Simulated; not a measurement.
# CsH3, PBE: a self-consistent calculation at fixed positions

Program: an electronic-structure code (development build), plane waves with its own PAW datasets. The system is an isolated atom, molecule or cluster in a periodic box.

## Input

Lengths are in Å, energies in eV and positions fractional. Keys for the starting density, mixing and convergence are left out.

```yaml
crystal:
  lattice:
    - [15.586994, 0.0, 0.0]
    - [0.0, 15.586994, 0.0]
    - [0.0, 0.0, 15.586994]
  atoms:
    - { symbol: Cs, position: [0.5, 0.5, 0.5] }
    - { symbol: H, position: [0.66732231, 0.5, 0.5] }
    - { symbol: H, position: [0.416338845, 0.644905371, 0.5] }
    - { symbol: H, position: [0.416338845, 0.355094629, 0.5] }
kpoints:
  mp_grid: { grid: [1, 1, 1], shift: [0.0, 0.0, 0.0] }
magnetization:
  spin_polarized: true
scf:
  occupations: { method: fermi_dirac }
hamiltonian:
  pseudopotentials: { kind: paw }
  xc: pbe
total_charge: -1
basis:
  ecutwfc: 420
```

## Result

- Free energy: -5716.4898 eV per cell, -1429.1225 eV per atom (its zero depends on the PAW datasets)
- Energy extrapolated to zero smearing: -5716.4186 eV per cell
- Valence electrons: 13
- k-points at the start of the run: 1
- Spin: collinear
- Total spin moment of the cell: about -1.0 μB

Electrons near each atom are the smooth valence density's integral over a sphere (radii in Å: Cs 1.40, H 0.66). The spheres may overlap, only waves up to 11 Å⁻¹ are summed, and the values aren't ionic charges. The spin moments are the program's own, from other spheres that don't overlap.

| Atom | Electrons | Spin moment, μB |
|---|---|---|
| Cs 1 | 6.70 | -0.04 |
| H 2 | 0.55 | -0.26 |
| H 3 | 0.55 | -0.26 |
| H 4 | 0.55 | -0.26 |

Long-wave Fourier components of the smooth valence density, as its integral over the cell times exp(-iG·r), in electrons:

| h k l | d, Å | Re | Im |
|---|---|---|---|
| 0 0 1 | 15.587 | -12.5 | 0.00 |
| 0 1 0 | 15.587 | -11.3 | 0.00 |
| 1 0 0 | 15.587 | -11.3 | -0.21 |
| 0 1 1 | 11.022 | 10.9 | 0.00 |
| 0 1 -1 | 11.022 | 10.9 | 0.00 |
| 1 0 1 | 11.022 | 10.9 | 0.20 |
| 1 0 -1 | 11.022 | 10.9 | 0.20 |
| 1 1 0 | 11.022 | 9.88 | -0.38 |
| 1 -1 0 | 11.022 | 9.88 | -0.38 |
| 1 1 1 | 8.999 | -9.53 | 0.37 |
| 1 1 -1 | 8.999 | -9.53 | 0.37 |
| 1 -1 1 | 8.999 | -9.53 | 0.37 |
| 1 -1 -1 | 8.999 | -9.53 | 0.37 |
| 0 0 2 | 7.793 | 11.2 | 0.00 |

This state isn't known to be the ground state.
